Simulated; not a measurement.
# Ni4Dy4Sn4, PBE: a self-consistent calculation at fixed positions

Program: an electronic-structure code (development build), plane waves with its own PAW datasets. The cell is strained, with displaced atoms. It was generated, and needn't be a real material.

## Input

Lengths are in Å, energies in eV and positions fractional. Keys for the starting density, mixing and convergence are left out.

```yaml
crystal:
  lattice:
    - [7.224295, -0.045322, -0.245198]
    - [-0.02836, 4.466659, -0.174043]
    - [-0.263757, -0.299185, 7.29102]
  atoms:
    - { symbol: Ni, position: [0.185229, 0.252821, 0.094025] }
    - { symbol: Ni, position: [0.306075, 0.772332, 0.606742] }
    - { symbol: Ni, position: [0.688371, 0.264458, 0.404595] }
    - { symbol: Ni, position: [0.801418, 0.734172, 0.909377] }
    - { symbol: Dy, position: [0.001637, 0.237624, 0.693427] }
    - { symbol: Dy, position: [0.489559, 0.728741, 0.183642] }
    - { symbol: Dy, position: [0.488737, 0.244348, 0.800272] }
    - { symbol: Dy, position: [0.999907, 0.734662, 0.298813] }
    - { symbol: Sn, position: [0.288346, 0.261084, 0.408778] }
    - { symbol: Sn, position: [0.200699, 0.733904, 0.913335] }
    - { symbol: Sn, position: [0.802886, 0.243075, 0.101029] }
    - { symbol: Sn, position: [0.702382, 0.767177, 0.586393] }
kpoints:
  mp_grid: { grid: [3, 4, 3], shift: [0.0, 0.0, 0.0] }
magnetization:
  spin_polarized: false
scf:
  occupations: { method: fermi_dirac }
  lower_state_search: "off"
hamiltonian:
  pseudopotentials: { kind: paw }
  xc: pbe
basis:
  ecutwfc: 420
```

## Result

- Free energy: -89868.8294 eV per cell, -7489.0691 eV per atom (its zero depends on the PAW datasets)
- Energy extrapolated to zero smearing: -89867.2873 eV per cell
- Valence electrons: 208
- k-points at the start of the run: 19
- Spin: not polarised

Electrons near each atom are the smooth valence density's integral over a sphere (radii in Å: Ni 1.38, Dy 1.40, Sn 1.40). The spheres may overlap, only waves up to 11 Å⁻¹ are summed, and the values aren't ionic charges.

| Atom | Electrons |
|---|---|
| Ni 1 | 17.81 |
| Ni 2 | 17.72 |
| Ni 3 | 17.73 |
| Ni 4 | 17.69 |
| Dy 5 | 17.98 |
| Dy 6 | 18.00 |
| Dy 7 | 18.01 |
| Dy 8 | 18.02 |
| Sn 9 | 12.57 |
| Sn 10 | 12.63 |
| Sn 11 | 12.57 |
| Sn 12 | 12.54 |

Long-wave Fourier components of the smooth valence density, as its integral over the cell times exp(-iG·r), in electrons:

| h k l | d, Å | Re | Im |
|---|---|---|---|
| 0 0 1 | 7.261 | 1.84 | -0.23 |
| 1 0 0 | 7.210 | 1.16 | -2.64 |
| 1 0 -1 | 5.307 | 5.53 | 1.09 |
| 1 0 1 | 4.944 | 9.54 | -3.61 |
| 0 1 0 | 4.455 | -3.13 | -0.40 |
| 0 1 -1 | 3.942 | -3.12 | -3.17 |
| 1 -1 0 | 3.819 | 0.70 | 0.03 |
| 1 1 0 | 3.762 | -0.63 | -2.67 |
| 0 1 1 | 3.668 | -4.03 | 9.32 |
| 0 0 2 | 3.630 | -7.71 | -4.56 |
| 2 0 0 | 3.605 | -18.4 | 0.40 |
| 1 1 -1 | 3.493 | -15.9 | 2.19 |
| 1 -1 1 | 3.425 | 16.0 | 3.13 |
| 1 0 -2 | 3.339 | 18.8 | 3.24 |

This state isn't known to be the ground state.
